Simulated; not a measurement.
# Sr2H2Br2, PBE: a self-consistent calculation at fixed positions

Program: an electronic-structure code (development build), plane waves with its own PAW datasets. The cell is strained, with displaced atoms. It was generated, and needn't be a real material.

## Input

Lengths are in Å, energies in eV and positions fractional. Keys for the starting density, mixing and convergence are left out.

```yaml
crystal:
  lattice:
    - [4.180084, 0.008028, -0.044012]
    - [0.008028, 4.184949, -0.072258]
    - [-0.075422, -0.123826, 7.261971]
  atoms:
    - { symbol: Sr, position: [0.008162, 0.475196, 0.140159] }
    - { symbol: Sr, position: [0.45267, 0.042178, 0.831854] }
    - { symbol: H, position: [0.016338, 0.014899, 0.024228] }
    - { symbol: H, position: [0.500486, 0.482375, 0.982643] }
    - { symbol: Br, position: [0.018219, 0.559954, 0.687186] }
    - { symbol: Br, position: [0.467105, 0.957931, 0.322696] }
kpoints:
  mp_grid: { grid: [4, 4, 3], shift: [0.5, 0.5, 0.5] }
magnetization:
  spin_polarized: false
scf:
  occupations: { method: fermi_dirac }
  lower_state_search: "off"
hamiltonian:
  pseudopotentials: { kind: paw }
  xc: pbe
basis:
  ecutwfc: 420
```

## Result

- Free energy: -12693.9310 eV per cell, -2115.6552 eV per atom (its zero depends on the PAW datasets)
- Energy extrapolated to zero smearing: -12693.9310 eV per cell
- Valence electrons: 36
- k-points at the start of the run: 24
- Spin: not polarised

Electrons near each atom are the smooth valence density's integral over a sphere (radii in Å: Sr 1.40, H 0.66, Br 1.40). The spheres may overlap, only waves up to 11 Å⁻¹ are summed, and the values aren't ionic charges.

| Atom | Electrons |
|---|---|
| Sr 1 | 8.11 |
| Sr 2 | 8.10 |
| H 3 | 0.71 |
| H 4 | 0.70 |
| Br 5 | 6.16 |
| Br 6 | 6.12 |

Long-wave Fourier components of the smooth valence density, as the integral over the cell of the density times exp(-iG·r), in electrons:

| h k l | d, Å | Re | Im |
|---|---|---|---|
| 0 0 1 | 7.258 | 6.51 | 0.92 |
| 0 1 0 | 4.183 | 0.02 | 0.03 |
| 1 0 0 | 4.179 | 0.32 | -3.76 |
| 0 1 -1 | 3.679 | -1.37 | -4.59 |
| 1 0 -1 | 3.655 | 0.24 | 1.71 |
| 0 0 2 | 3.629 | -7.26 | -0.44 |
| 1 0 1 | 3.590 | 2.03 | -2.86 |
| 0 1 1 | 3.572 | -0.94 | -0.36 |
| 1 1 0 | 2.962 | -12.4 | -0.63 |
| 1 -1 0 | 2.952 | -12.1 | -2.15 |
| 0 1 -2 | 2.789 | -1.61 | -11.4 |
| 1 1 -1 | 2.780 | 0.90 | 0.14 |
| 1 0 -2 | 2.769 | -0.01 | 12.8 |
| 1 -1 1 | 2.743 | 2.41 | -0.45 |

This state isn't known to be the ground state.
